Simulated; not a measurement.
# FeNi, PBEsol: a self-consistent calculation at fixed positions

Program: an electronic-structure code (development build), plane waves with its own PAW datasets. The cell is a known structure type with other elements put in, at an estimated volume. It was generated, and needn't be a real material.

## Input

Lengths are in Å, energies in eV and positions fractional. Keys for the starting density, mixing and convergence are left out.

```yaml
crystal:
  lattice:
    - [2.45626431, 0.0, 0.0]
    - [-1.22813216, 2.12718729, 0.0]
    - [0.0, 0.0, 3.97914819]
  atoms:
    - { symbol: Fe, position: [0.333333333, 0.666666667, 0.25], spin: 3.51, spin_axis: [-0.16473, -0.68, -0.71446] }
    - { symbol: Ni, position: [0.666666667, 0.333333333, 0.75], spin: 1.76, spin_axis: [0.35761, -0.71625, 0.59925] }
kpoints:
  mp_grid: { grid: [8, 8, 5], shift: [0.0, 0.0, 0.5] }
magnetization:
  noncollinear: true
  spin_orbit: false
scf:
  occupations: { method: fermi_dirac, width: 0.0316 }
hamiltonian:
  pseudopotentials: { kind: paw }
  xc: pbesol
basis:
  ecutwfc: 420
```

## Result

The moments were held by a constraint that the input above leaves out: spin_locking {"lock_directions": true}.

- Free energy: -10253.6207 eV per cell, -5126.8103 eV per atom (its zero depends on the PAW datasets)
- Energy extrapolated to zero smearing: -10253.6128 eV per cell
- Valence electrons: 34
- k-points at the start of the run: 30
- Spin: spinor wavefunctions
- Total spin moment of the cell: about (-0.3, -1.5, -1.5) μB

Electrons near each atom are the smooth valence density's integral over a sphere (radii in Å: Fe 1.40, Ni 1.38). The spheres may overlap, only waves up to 11 Å⁻¹ are summed, and the values aren't ionic charges. The spin moments are the program's own, under a smooth weight round each atom that overlaps its neighbours', so an atom can show some of a neighbour's spin and they needn't add up to the total.

| Atom | Electrons | Spin moment (x, y, z), μB |
|---|---|---|
| Fe 1 | 16.26 | -0.35, -1.43, -1.50 |
| Ni 2 | 18.18 | -0.01, -0.03, -0.03 |

Long-wave Fourier components of the smooth valence density, as the integral over the cell of the density times exp(-iG·r), in electrons:

| h k l | d, Å | Re | Im |
|---|---|---|---|
| 0 0 1 | 3.979 | 0.00 | 2.14 |
| 0 1 0 | 2.127 | -9.90 | -1.84 |
| 1 0 0 | 2.127 | -9.90 | 1.84 |
| 1 -1 0 | 2.127 | -9.90 | -1.84 |
| 0 0 2 | 1.990 | -18.7 | 0.00 |
| 0 1 1 | 1.876 | 15.3 | -1.03 |
| 0 1 -1 | 1.876 | -15.3 | 1.03 |
| 1 0 1 | 1.876 | -15.3 | -1.03 |
| 1 0 -1 | 1.876 | 15.3 | 1.03 |
| 1 -1 1 | 1.876 | 15.3 | -1.03 |
| 1 -1 -1 | 1.876 | -15.3 | 1.03 |
| 0 1 2 | 1.453 | 6.57 | 1.59 |
| 0 1 -2 | 1.453 | 6.57 | 1.59 |
| 1 0 2 | 1.453 | 6.57 | -1.59 |
